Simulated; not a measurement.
# Ce2Te2, PBE: a self-consistent calculation at fixed positions

Program: an electronic-structure code (development build), plane waves with its own PAW datasets. The cell matches entry 9008617 of the Crystallography Open Database, at 0.969 times its volume per atom.

## Input

Lengths are in Å, energies in eV and positions fractional. Keys for the starting density, mixing and convergence are left out.

```yaml
crystal:
  lattice:
    - [3.13945986, 6.27891971, 3.13945986]
    - [3.13945986, 0.0, 3.13945986]
    - [-3.13945986, 0.0, 3.13945986]
  atoms:
    - { symbol: Ce, position: [0.0, 0.0, 0.0], spin: 1.0 }
    - { symbol: Ce, position: [0.5, 0.0, 0.5], spin: -1.0 }
    - { symbol: Te, position: [0.0, 0.5, 0.5], spin: 0.0 }
    - { symbol: Te, position: [0.5, 0.5, 0.0], spin: 0.0 }
kpoints:
  mp_grid: { grid: [3, 5, 4], shift: [0.0, 0.5, 0.0] }
magnetization:
  spin_polarized: true
scf:
  occupations: { method: fermi_dirac, width: 0.031 }
hamiltonian:
  pseudopotentials: { kind: paw }
  xc: pbe
basis:
  ecutwfc: 420
```

## Result

- Free energy: -27116.5865 eV per cell, -6779.1466 eV per atom (its zero depends on the PAW datasets)
- Energy extrapolated to zero smearing: -27116.5657 eV per cell
- Valence electrons: 56
- k-points at the start of the run: 24
- Spin: collinear
- Total spin moment of the cell: about 0.0 μB

Electrons near each atom are the smooth valence density's integral over a sphere (radii in Å: Ce 1.40, Te 1.40). The spheres may overlap, only waves up to 11 Å⁻¹ are summed, and the values aren't ionic charges. The spin moments are the program's own, from other spheres that don't overlap.

| Atom | Electrons | Spin moment, μB |
|---|---|---|
| Ce 1 | 9.36 | 0.90 |
| Ce 2 | 9.36 | -0.90 |
| Te 3 | 14.29 | 0.00 |
| Te 4 | 14.29 | 0.00 |

Long-wave Fourier components of the smooth valence density, as its integral over the cell times exp(-iG·r), in electrons:

| h k l | d, Å | Re | Im |
|---|---|---|---|
| 0 1 0 | 3.625 | -9.79 | 0.00 |
| 1 0 1 | 3.625 | -9.78 | 0.00 |
| 1 0 -1 | 3.625 | -9.78 | 0.00 |
| 2 1 0 | 3.625 | -9.78 | 0.00 |
| 1 1 1 | 3.139 | 29.3 | 0.00 |
| 1 1 -1 | 3.139 | 29.3 | 0.00 |
| 2 0 0 | 3.139 | 29.4 | 0.00 |
| 0 0 2 | 2.220 | 18.3 | 0.00 |
| 2 2 0 | 2.220 | 18.3 | 0.00 |
| 1 -1 1 | 2.220 | 18.3 | 0.00 |
| 1 -1 -1 | 2.220 | 18.3 | 0.00 |
| 3 1 1 | 2.220 | 18.3 | 0.00 |
| 3 1 -1 | 2.220 | 18.3 | 0.00 |
| 0 1 2 | 1.893 | -8.56 | 0.00 |

This state isn't known to be the ground state. An open f shell has many self-consistent states, and a run often ends in a higher one.
